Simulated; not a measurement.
# K4Cl4, a composed functional: a self-consistent calculation at fixed positions

Program: an electronic-structure code (development build), plane waves with its own PAW datasets. The cell is a known structure type with other elements put in, at an estimated volume. It was generated, and needn't be a real material.

## Input

Lengths are in Å, energies in eV and positions fractional. Keys for the starting density, mixing and convergence are left out.

```yaml
crystal:
  lattice:
    - [8.571816, 0.0, 0.0]
    - [0.0, 4.875796, 0.0]
    - [0.0, 0.0, 5.917318]
  atoms:
    - { symbol: K, position: [0.803, 0.25, 0.035] }
    - { symbol: K, position: [0.697, 0.25, 0.535] }
    - { symbol: K, position: [0.303, 0.75, 0.465] }
    - { symbol: K, position: [0.197, 0.75, 0.965] }
    - { symbol: Cl, position: [0.083, 0.25, 0.25] }
    - { symbol: Cl, position: [0.417, 0.25, 0.75] }
    - { symbol: Cl, position: [0.583, 0.75, 0.25] }
    - { symbol: Cl, position: [0.917, 0.75, 0.75] }
kpoints:
  mp_grid: { grid: [2, 4, 3], shift: [0.0, 0.0, 0.5] }
magnetization:
  spin_polarized: false
scf:
  occupations: { method: fermi_dirac }
  lower_state_search: "off"
hamiltonian:
  pseudopotentials: { kind: paw }
  xc: { exchange: pbe, correlation: lda }
basis:
  ecutwfc: 420
```

## Result

- Free energy: -10638.3055 eV per cell, -1329.7882 eV per atom (its zero depends on the PAW datasets)
- Energy extrapolated to zero smearing: -10638.3055 eV per cell
- Valence electrons: 64
- k-points at the start of the run: 12
- Spin: not polarised

Electrons near each atom are the smooth valence density's integral over a sphere (radii in Å: K 1.40, Cl 1.28). The spheres may overlap, only waves up to 11 Å⁻¹ are summed, and the values aren't ionic charges.

| Atom | Electrons |
|---|---|
| K 1 | 7.87 |
| K 2 | 7.87 |
| K 3 | 7.87 |
| K 4 | 7.87 |
| Cl 5 | 6.27 |
| Cl 6 | 6.27 |
| Cl 7 | 6.27 |
| Cl 8 | 6.27 |

Long-wave Fourier components of the smooth valence density, as its integral over the cell times exp(-iG·r), in electrons:

| h k l | d, Å | Re | Im |
|---|---|---|---|
| 1 0 1 | 4.870 | 8.74 | 0.00 |
| 1 0 -1 | 4.870 | 8.74 | 0.00 |
| 2 0 0 | 4.286 | -9.76 | 0.00 |
| 1 1 0 | 4.238 | 13.9 | 0.00 |
| 1 -1 0 | 4.238 | -13.9 | 0.00 |
| 2 0 1 | 3.471 | -11.9 | 0.00 |
| 2 0 -1 | 3.471 | 11.9 | 0.00 |
| 1 1 1 | 3.446 | -16.5 | 0.00 |
| 1 1 -1 | 3.446 | 16.5 | 0.00 |
| 1 -1 1 | 3.446 | 16.5 | 0.00 |
| 1 -1 -1 | 3.446 | -16.5 | 0.00 |
| 0 0 2 | 2.959 | 4.21 | 0.00 |
| 2 1 1 | 2.828 | 11.5 | 0.00 |
| 2 1 -1 | 2.828 | 11.5 | 0.00 |

This state isn't known to be the ground state.
